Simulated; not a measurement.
# Sr2SbMnO6, PBE: a self-consistent calculation at fixed positions

Program: an electronic-structure code (development build), plane waves with its own PAW datasets. The cell is strained, with displaced atoms. It was generated, and needn't be a real material.

## Input

Lengths are in Å, energies in eV and positions fractional. Keys for the starting density, mixing and convergence are left out.

```yaml
crystal:
  lattice:
    - [0.079012, 5.298609, -0.128549]
    - [5.714114, 0.079012, 0.152881]
    - [2.78536, 2.782315, -3.868546]
  atoms:
    - { symbol: Sr, position: [0.272843, 0.783099, 0.468732] }
    - { symbol: Sr, position: [0.753241, 0.253681, 0.509638] }
    - { symbol: Sb, position: [0.007586, 0.997666, 0.984512] }
    - { symbol: Mn, position: [0.461758, 0.463271, 0.076324] }
    - { symbol: O, position: [0.7711, 0.780743, 0.466058] }
    - { symbol: O, position: [0.204982, 0.205257, 0.570924] }
    - { symbol: O, position: [0.26306, 0.270976, 0.95728] }
    - { symbol: O, position: [0.249113, 0.760999, 0.978573] }
    - { symbol: O, position: [0.794536, 0.76624, 0.981868] }
    - { symbol: O, position: [0.765505, 0.260392, 0.968679] }
kpoints:
  mp_grid: { grid: [4, 4, 5], shift: [0.0, 0.0, 0.0] }
magnetization:
  spin_polarized: false
scf:
  occupations: { method: fermi_dirac }
  lower_state_search: "off"
hamiltonian:
  pseudopotentials: { kind: paw }
  xc: pbe
basis:
  ecutwfc: 420
```

## Result

- Free energy: -20875.7272 eV per cell, -2087.5727 eV per atom (its zero depends on the PAW datasets)
- Energy extrapolated to zero smearing: -20875.5660 eV per cell
- Valence electrons: 86
- k-points at the start of the run: 42
- Spin: not polarised

Electrons near each atom are the smooth valence density's integral over a sphere (radii in Å: Sr 1.40, Sb 1.40, Mn 1.40, O 0.95). The spheres may overlap, only waves up to 11 Å⁻¹ are summed, and the values aren't ionic charges.

| Atom | Electrons |
|---|---|
| Sr 1 | 8.10 |
| Sr 2 | 8.11 |
| Sb 3 | 15.98 |
| Mn 4 | 14.82 |
| O 5 | 5.77 |
| O 6 | 6.11 |
| O 7 | 5.73 |
| O 8 | 5.83 |
| O 9 | 5.87 |
| O 10 | 5.77 |

Long-wave Fourier components of the smooth valence density, as the integral over the cell of the density times exp(-iG·r), in electrons:

| h k l | d, Å | Re | Im |
|---|---|---|---|
| 0 1 0 | 4.723 | 2.98 | -2.64 |
| 0 1 1 | 4.475 | 1.67 | 4.20 |
| 1 0 1 | 4.474 | 1.73 | 3.39 |
| 1 0 0 | 4.272 | 2.13 | -3.32 |
| 1 1 1 | 3.941 | 20.5 | 3.83 |
| 0 0 1 | 3.873 | 19.3 | -0.45 |
| 1 -1 0 | 3.822 | 20.2 | -1.48 |
| 0 2 1 | 2.853 | 18.1 | -0.67 |
| 1 -1 1 | 2.826 | 17.4 | -3.23 |
| 1 1 0 | 2.765 | 17.6 | 3.22 |
| 1 1 2 | 2.759 | 16.7 | -1.73 |
| 2 0 1 | 2.646 | 17.4 | 0.31 |
| 1 -1 -1 | 2.625 | 15.8 | 0.90 |
| 1 2 1 | 2.436 | -0.72 | -0.90 |

This state isn't known to be the ground state. Spin polarisation was switched off, and a magnetic state may lie much lower.
